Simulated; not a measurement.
# AuAgCs2Cl6, r2SCAN: a self-consistent calculation at fixed positions

Program: an electronic-structure code (development build), plane waves with its own PAW datasets. The cell matches entry 1010202 of the Crystallography Open Database, at 0.986 times its volume per atom.

## Input

Lengths are in Å, energies in eV and positions fractional. Keys for the starting density, mixing and convergence are left out.

```yaml
crystal:
  lattice:
    - [0.0, 7.34555, 0.0]
    - [7.34555, 0.0, 0.0]
    - [3.672775, 3.672775, -5.479302]
  atoms:
    - { symbol: Au, position: [0.0, 0.0, 0.0] }
    - { symbol: Ag, position: [0.5, 0.5, 0.0] }
    - { symbol: Cs, position: [0.75, 0.25, 0.5] }
    - { symbol: Cs, position: [0.25, 0.75, 0.5] }
    - { symbol: Cl, position: [0.285, 0.285, 0.43] }
    - { symbol: Cl, position: [0.715, 0.715, 0.57] }
    - { symbol: Cl, position: [0.22, 0.22, 0.0] }
    - { symbol: Cl, position: [0.22, 0.78, 0.0] }
    - { symbol: Cl, position: [0.78, 0.78, 0.0] }
    - { symbol: Cl, position: [0.78, 0.22, 0.0] }
kpoints:
  mp_grid: { grid: [3, 3, 4], shift: [0.5, 0.5, 0.5] }
magnetization:
  spin_polarized: false
scf:
  occupations: { method: fermi_dirac }
  lower_state_search: "off"
hamiltonian:
  pseudopotentials: { kind: paw }
  xc: r2scan
basis:
  ecutwfc: 500
```

## Result

- Free energy: -38653.5929 eV per cell, -3865.3593 eV per atom (its zero depends on the PAW datasets)
- Energy extrapolated to zero smearing: -38653.5922 eV per cell
- Valence electrons: 98
- k-points at the start of the run: 12
- Spin: not polarised

Electrons near each atom are the smooth valence density's integral over a sphere (radii in Å: Au 1.40, Ag 1.40, Cs 1.40, Cl 1.28). The spheres may overlap, only waves up to 11 Å⁻¹ are summed, and the values aren't ionic charges.

| Atom | Electrons |
|---|---|
| Au 1 | 18.06 |
| Ag 2 | 18.03 |
| Cs 3 | 6.67 |
| Cs 4 | 6.67 |
| Cl 5 | 6.25 |
| Cl 6 | 6.25 |
| Cl 7 | 6.27 |
| Cl 8 | 6.27 |
| Cl 9 | 6.27 |
| Cl 10 | 6.27 |

Long-wave Fourier components of the smooth valence density, as its integral over the cell times exp(-iG·r), in electrons:

| h k l | d, Å | Re | Im |
|---|---|---|---|
| 0 1 0 | 6.102 | 1.46 | 0.00 |
| 0 1 1 | 6.102 | 1.46 | 0.00 |
| 1 0 0 | 6.102 | 1.46 | 0.00 |
| 1 0 1 | 6.102 | 1.46 | 0.00 |
| 0 0 1 | 5.479 | 32.6 | 0.00 |
| 1 1 1 | 5.194 | 32.3 | 0.00 |
| 1 -1 0 | 5.194 | 32.3 | 0.00 |
| 1 1 0 | 3.770 | 28.9 | 0.00 |
| 1 1 2 | 3.770 | 28.9 | 0.00 |
| 1 -1 1 | 3.770 | 28.9 | 0.00 |
| 1 -1 -1 | 3.770 | 28.9 | 0.00 |
| 0 2 1 | 3.673 | 28.5 | 0.00 |
| 2 0 1 | 3.673 | 28.5 | 0.00 |
| 0 1 2 | 3.271 | 6.88 | 0.00 |

This state isn't known to be the ground state.
